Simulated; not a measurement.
# K2Cl2, HSE06: a self-consistent calculation at fixed positions

Program: an electronic-structure code (development build), plane waves with its own PAW datasets. The cell is a known structure type with other elements put in, at an estimated volume, with no exact symmetry. It was generated, and needn't be a real material.

## Input

Lengths are in Å, energies in eV and positions fractional. Keys for the starting density, mixing and convergence are left out.

```yaml
crystal:
  lattice:
    - [-3.27209643, 0.01087615, 3.28329783]
    - [3.2700864, 0.00318312, 3.28128781]
    - [-0.00769303, 6.55300048, 0.01405927]
  atoms:
    - { symbol: K, position: [0.993216, 0.028472, 0.995779] }
    - { symbol: K, position: [0.475253, 0.44169, 0.50714] }
    - { symbol: Cl, position: [0.051995, 0.044355, 0.496593] }
    - { symbol: Cl, position: [0.456982, 0.544185, 0.989843] }
kpoints:
  mp_grid: { grid: [2, 2, 1], shift: [0, 0, 0] }
magnetization:
  spin_polarized: false
scf:
  occupations: { method: methfessel_paxton, width: 0.282 }
hamiltonian:
  pseudopotentials: { kind: paw }
  xc: hse06
basis:
  ecutwfc: 420
```

## Result

The hybrid ran on the mesh above. Its free energy and density were then corrected to a 4×4×3 mesh, by adding the change that a PBE run showed between the two meshes.

- Free energy: -5245.5022 eV per cell, -1311.3756 eV per atom (its zero depends on the PAW datasets)
- Valence electrons: 32
- k-points at the start of the run: 4
- Spin: not polarised

Electrons near each atom are the smooth valence density's integral over a sphere (radii in Å: K 1.40, Cl 1.28). The spheres may overlap, only waves up to 11 Å⁻¹ are summed, and the values aren't ionic charges.

| Atom | Electrons |
|---|---|
| K 1 | 7.80 |
| K 2 | 7.84 |
| Cl 3 | 6.25 |
| Cl 4 | 6.22 |

Long-wave Fourier components of the smooth valence density, as its integral over the cell times exp(-iG·r), in electrons:

| h k l | d, Å | Re | Im |
|---|---|---|---|
| 0 0 1 | 6.553 | -0.01 | 0.81 |
| 1 0 0 | 4.635 | -0.02 | -4.00 |
| 0 1 0 | 4.633 | 0.32 | -3.61 |
| 1 0 1 | 3.793 | 3.07 | 0.95 |
| 0 1 1 | 3.785 | 2.53 | 3.19 |
| 0 1 -1 | 3.780 | 2.51 | 4.15 |
| 1 0 -1 | 3.776 | 2.91 | 1.94 |
| 1 1 0 | 3.282 | 17.5 | -0.37 |
| 0 0 2 | 3.276 | 18.9 | 0.49 |
| 1 -1 0 | 3.271 | 18.1 | 1.97 |
| 1 1 1 | 2.940 | 1.09 | -0.69 |
| 1 1 -1 | 2.930 | 1.35 | -1.67 |
| 1 -1 1 | 2.929 | -0.63 | 4.53 |
| 1 -1 -1 | 2.924 | -0.43 | 3.60 |

This state isn't known to be the ground state.
